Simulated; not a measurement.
# CdTe, r2SCAN: a self-consistent calculation at fixed positions

Program: an electronic-structure code (development build), plane waves with its own PAW datasets. The cell matches entry 1010539 of the Crystallography Open Database, at 1.019 times its volume per atom.

## Input

Lengths are in Å, energies in eV and positions fractional. Keys for the starting density, mixing and convergence are left out.

```yaml
crystal:
  lattice:
    - [0.0, 3.225497, 3.225497]
    - [3.225497, 0.0, 3.225497]
    - [3.225497, 3.225497, 0.0]
  atoms:
    - { symbol: Cd, position: [0.0, 0.0, 0.0] }
    - { symbol: Te, position: [0.25, 0.25, 0.25] }
kpoints:
  mp_grid: { grid: [5, 5, 5], shift: [0.0, 0.0, 0.0] }
magnetization:
  spin_polarized: false
scf:
  occupations: { method: fermi_dirac }
  lower_state_search: "off"
hamiltonian:
  pseudopotentials: { kind: paw }
  xc: r2scan
basis:
  ecutwfc: 500
```

## Result

- Free energy: -15264.1032 eV per cell, -7632.0516 eV per atom (its zero depends on the PAW datasets)
- Energy extrapolated to zero smearing: -15264.1032 eV per cell
- Valence electrons: 36
- k-points at the start of the run: 10
- Spin: not polarised

Electrons near each atom are the smooth valence density's integral over a sphere (radii in Å: Cd 1.40, Te 1.40). The spheres may overlap, only waves up to 11 Å⁻¹ are summed, and the values aren't ionic charges.

| Atom | Electrons |
|---|---|
| Cd 1 | 18.74 |
| Te 2 | 14.22 |

Long-wave Fourier components of the smooth valence density, as its integral over the cell times exp(-iG·r), in electrons:

| h k l | d, Å | Re | Im |
|---|---|---|---|
| 0 1 0 | 3.724 | 15.2 | -11.1 |
| 1 0 0 | 3.724 | 15.2 | -11.1 |
| 1 1 1 | 3.724 | 15.2 | 11.1 |
| 0 0 1 | 3.724 | 15.2 | -11.1 |
| 0 1 1 | 3.225 | 4.08 | 0.00 |
| 1 0 1 | 3.225 | 4.08 | 0.00 |
| 1 1 0 | 3.225 | 4.08 | 0.00 |
| 0 1 -1 | 2.281 | 17.8 | 0.00 |
| 1 0 -1 | 2.281 | 17.8 | 0.00 |
| 1 1 2 | 2.281 | 17.8 | 0.00 |
| 1 2 1 | 2.281 | 17.8 | 0.00 |
| 1 -1 0 | 2.281 | 17.8 | 0.00 |
| 2 1 1 | 2.281 | 17.8 | 0.00 |
| 0 1 2 | 1.945 | 8.92 | 5.70 |

This state isn't known to be the ground state.
